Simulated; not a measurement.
# H4PdNa2, PBE: a self-consistent calculation at fixed positions

Program: an electronic-structure code (development build), plane waves with its own PAW datasets. The cell is a known structure type with other elements put in, then strained and with its atoms displaced. It was generated, and needn't be a real material.

## Input

Lengths are in Å, energies in eV and positions fractional. Keys for the starting density, mixing and convergence are left out.

```yaml
crystal:
  lattice:
    - [-2.618268, 2.540271, 3.284716]
    - [2.67663, -2.640868, 3.407909]
    - [2.589874, 2.612474, -3.362679]
  atoms:
    - { symbol: H, position: [0.219018, 0.215817, 0.47058] }
    - { symbol: H, position: [0.198218, 0.821478, 0.988199] }
    - { symbol: H, position: [0.809407, 0.798979, 0.590249] }
    - { symbol: H, position: [0.76948, 0.210641, 0.009417] }
    - { symbol: Pd, position: [0.992412, 0.964475, 0.974159] }
    - { symbol: Na, position: [0.764772, 0.262476, 0.518827] }
    - { symbol: Na, position: [0.224963, 0.708386, 0.429766] }
kpoints:
  mp_grid: { grid: [5, 4, 5], shift: [0.0, 0.0, 0.0] }
magnetization:
  spin_polarized: false
scf:
  occupations: { method: fermi_dirac }
  lower_state_search: "off"
hamiltonian:
  pseudopotentials: { kind: paw }
  xc: pbe
basis:
  ecutwfc: 420
```

## Result

- Free energy: -10009.1246 eV per cell, -1429.8749 eV per atom (its zero depends on the PAW datasets)
- Energy extrapolated to zero smearing: -10009.1246 eV per cell
- Valence electrons: 40
- k-points at the start of the run: 51
- Spin: not polarised

Electrons near each atom are the smooth valence density's integral over a sphere (radii in Å: H 0.66, Pd 1.40, Na 1.40). The spheres may overlap, only waves up to 11 Å⁻¹ are summed, and the values aren't ionic charges.

| Atom | Electrons |
|---|---|
| H 1 | 0.63 |
| H 2 | 1.02 |
| H 3 | 0.85 |
| H 4 | 0.66 |
| Pd 5 | 18.08 |
| Na 6 | 8.27 |
| Na 7 | 8.27 |

Long-wave Fourier components of the smooth valence density, as its integral over the cell times exp(-iG·r), in electrons:

| h k l | d, Å | Re | Im |
|---|---|---|---|
| 0 1 0 | 4.172 | 12.4 | 2.79 |
| 0 1 -1 | 4.142 | 13.4 | 0.93 |
| 1 0 -1 | 4.104 | 16.7 | -1.82 |
| 1 0 0 | 4.023 | 16.7 | 0.73 |
| 1 -1 0 | 3.702 | -0.91 | -1.92 |
| 0 0 1 | 3.663 | -0.35 | 0.31 |
| 1 1 -1 | 3.345 | 1.77 | 1.98 |
| 1 -1 -1 | 2.633 | 19.0 | -6.49 |
| 1 -1 1 | 2.575 | 20.0 | 1.15 |
| 0 2 -1 | 2.524 | 22.0 | 3.35 |
| 1 1 -2 | 2.482 | 21.3 | -3.20 |
| 1 1 0 | 2.458 | 21.0 | 4.15 |
| 2 0 -1 | 2.441 | 21.6 | -2.05 |
| 1 -2 0 | 2.241 | 9.72 | -4.04 |

This state isn't known to be the ground state.
